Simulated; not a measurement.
# S4Tl3Ta, PBE: a self-consistent calculation at fixed positions

Program: an electronic-structure code (development build), plane waves with its own PAW datasets. The cell matches entry 2310548 of the Crystallography Open Database, at 1.004 times its volume per atom.

## Input

Lengths are in Å, energies in eV and positions fractional. Keys for the starting density, mixing and convergence are left out.

```yaml
crystal:
  lattice:
    - [-3.840538, 3.840538, 3.840538]
    - [3.840538, -3.840538, 3.840538]
    - [3.840538, 3.840538, -3.840538]
  atoms:
    - { symbol: S, position: [0.36, 0.36, 0.36] }
    - { symbol: S, position: [0.64, 0.0, 0.0] }
    - { symbol: S, position: [0.0, 0.0, 0.64] }
    - { symbol: S, position: [0.0, 0.64, 0.0] }
    - { symbol: Tl, position: [0.0, 0.5, 0.5] }
    - { symbol: Tl, position: [0.5, 0.0, 0.5] }
    - { symbol: Tl, position: [0.5, 0.5, 0.0] }
    - { symbol: Ta, position: [0.0, 0.0, 0.0] }
kpoints:
  mp_grid: { grid: [4, 4, 4], shift: [0.0, 0.0, 0.0] }
magnetization:
  spin_polarized: false
scf:
  occupations: { method: fermi_dirac }
  lower_state_search: "off"
hamiltonian:
  pseudopotentials: { kind: paw }
  xc: pbe
basis:
  ecutwfc: 420
```

## Result

- Free energy: -47878.0448 eV per cell, -5984.7556 eV per atom (its zero depends on the PAW datasets)
- Energy extrapolated to zero smearing: -47878.0448 eV per cell
- Valence electrons: 76
- k-points at the start of the run: 8
- Spin: not polarised

Electrons near each atom are the smooth valence density's integral over a sphere (radii in Å: S 1.32, Tl 1.40, Ta 1.40). The spheres may overlap, only waves up to 11 Å⁻¹ are summed, and the values aren't ionic charges.

| Atom | Electrons |
|---|---|
| S 1 | 5.26 |
| S 2 | 5.26 |
| S 3 | 5.26 |
| S 4 | 5.26 |
| Tl 5 | 11.15 |
| Tl 6 | 11.15 |
| Tl 7 | 11.15 |
| Ta 8 | 11.13 |

Long-wave Fourier components of the smooth valence density, as its integral over the cell times exp(-iG·r), in electrons:

| h k l | d, Å | Re | Im |
|---|---|---|---|
| 1 0 -1 | 5.431 | 3.20 | 0.00 |
| 1 -1 0 | 5.431 | 3.20 | 0.00 |
| 0 0 1 | 5.431 | 3.20 | 0.00 |
| 0 1 0 | 5.431 | 3.20 | 0.00 |
| 0 1 -1 | 5.431 | 3.20 | 0.00 |
| 1 0 0 | 5.431 | 3.20 | 0.00 |
| 1 1 -1 | 3.841 | 24.6 | 0.00 |
| 1 -1 1 | 3.841 | 24.6 | 0.00 |
| 1 -1 -1 | 3.841 | 24.6 | 0.00 |
| 0 1 1 | 3.136 | -1.83 | 7.23 |
| 0 1 -2 | 3.136 | -1.83 | 7.23 |
| 0 2 -1 | 3.136 | -1.83 | -7.23 |
| 1 0 1 | 3.136 | -1.83 | 7.23 |
| 1 0 -2 | 3.136 | -1.83 | 7.23 |

This state isn't known to be the ground state.
